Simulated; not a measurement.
# O4Li2Fe2, PBE +U: a self-consistent calculation at fixed positions

Program: an electronic-structure code (development build), plane waves with its own PAW datasets. The cell is a known structure type with other elements put in, at an estimated volume. It was generated, and needn't be a real material.

## Input

Lengths are in Å, energies in eV and positions fractional. Keys for the starting density, mixing and convergence are left out.

```yaml
crystal:
  lattice:
    - [2.90105282, -1.6749206, 4.81045874]
    - [-1.45052641, 2.51238644, 0.0]
    - [2.90105282, 1.6749206, -4.81045874]
  symmetry: { detect: false, time_reversal: true }
  atoms:
    - { symbol: O, position: [0.4832, 0.4832, 0.7584] }
    - { symbol: O, position: [0.9832, 0.4832, 0.2584] }
    - { symbol: O, position: [0.0168, 0.5168, 0.7416] }
    - { symbol: O, position: [0.5168, 0.5168, 0.2416] }
    - { symbol: Li, position: [0.0, 0.0, 0.0] }
    - { symbol: Li, position: [0.5, 0.0, 0.5] }
    - { symbol: Fe, position: [0.0, 0.0, 0.5], spin: 4.0 }
    - { symbol: Fe, position: [0.5, 0.0, 0.0], spin: 4.0 }
kpoints:
  mp_grid: { grid: [5, 7, 4], shift: [0.5, 0.5, 0.0] }
magnetization:
  spin_polarized: true
scf:
  occupations: { method: cold, width: 0.0276 }
  lower_state_search: standard
hamiltonian:
  pseudopotentials: { kind: paw }
  xc: pbe
  hubbard:
    projectors: all-electron-ortho-atomic
    sites: [{ species: Fe, l: d, u_eff: 3.88 }]
basis:
  ecutwfc: 420
```

## Result

- Free energy: -11639.0773 eV per cell, -1454.8847 eV per atom (its zero depends on the PAW datasets)
- Energy extrapolated to zero smearing: -11639.0773 eV per cell
- Valence electrons: 62
- k-points at the start of the run: 71
- Spin: collinear
- Total spin moment of the cell: about 0.0 μB

Electrons near each atom are the smooth valence density's integral over a sphere (radii in Å: O 0.95, Li 1.40, Fe 1.40). The spheres may overlap, only waves up to 11 Å⁻¹ are summed, and the values aren't ionic charges. The spin moments are the program's own, from other spheres that don't overlap.

| Atom | Electrons | Spin moment, μB |
|---|---|---|
| O 1 | 5.77 | -0.10 |
| O 2 | 5.77 | 0.10 |
| O 3 | 5.77 | 0.10 |
| O 4 | 5.77 | -0.10 |
| Li 5 | 3.32 | 0.01 |
| Li 6 | 3.32 | -0.01 |
| Fe 7 | 16.14 | 3.87 |
| Fe 8 | 16.14 | -3.87 |

Long-wave Fourier components of the smooth valence density, as its integral over the cell times exp(-iG·r), in electrons:

| h k l | d, Å | Re | Im |
|---|---|---|---|
| 1 0 -1 | 4.811 | -25.8 | 0.00 |
| 1 -1 -1 | 2.475 | -15.6 | 0.00 |
| 1 -1 1 | 2.475 | -15.6 | 0.00 |
| 1 0 1 | 2.475 | -15.6 | 0.00 |
| 2 0 -2 | 2.405 | 8.40 | 0.00 |
| 0 1 0 | 2.373 | 7.66 | 0.00 |
| 0 0 2 | 2.373 | 7.66 | 0.00 |
| 2 -1 0 | 2.373 | 7.66 | 0.00 |
| 0 1 -2 | 2.062 | 32.7 | 0.00 |
| 2 0 0 | 2.062 | 32.6 | 0.00 |
| 2 -1 -2 | 2.062 | 32.7 | 0.00 |
| 1 1 -1 | 1.895 | -10.0 | 0.00 |
| 1 0 -3 | 1.895 | -10.0 | 0.00 |
| 3 -1 -1 | 1.895 | -10.0 | 0.00 |

This state isn't known to be the ground state.
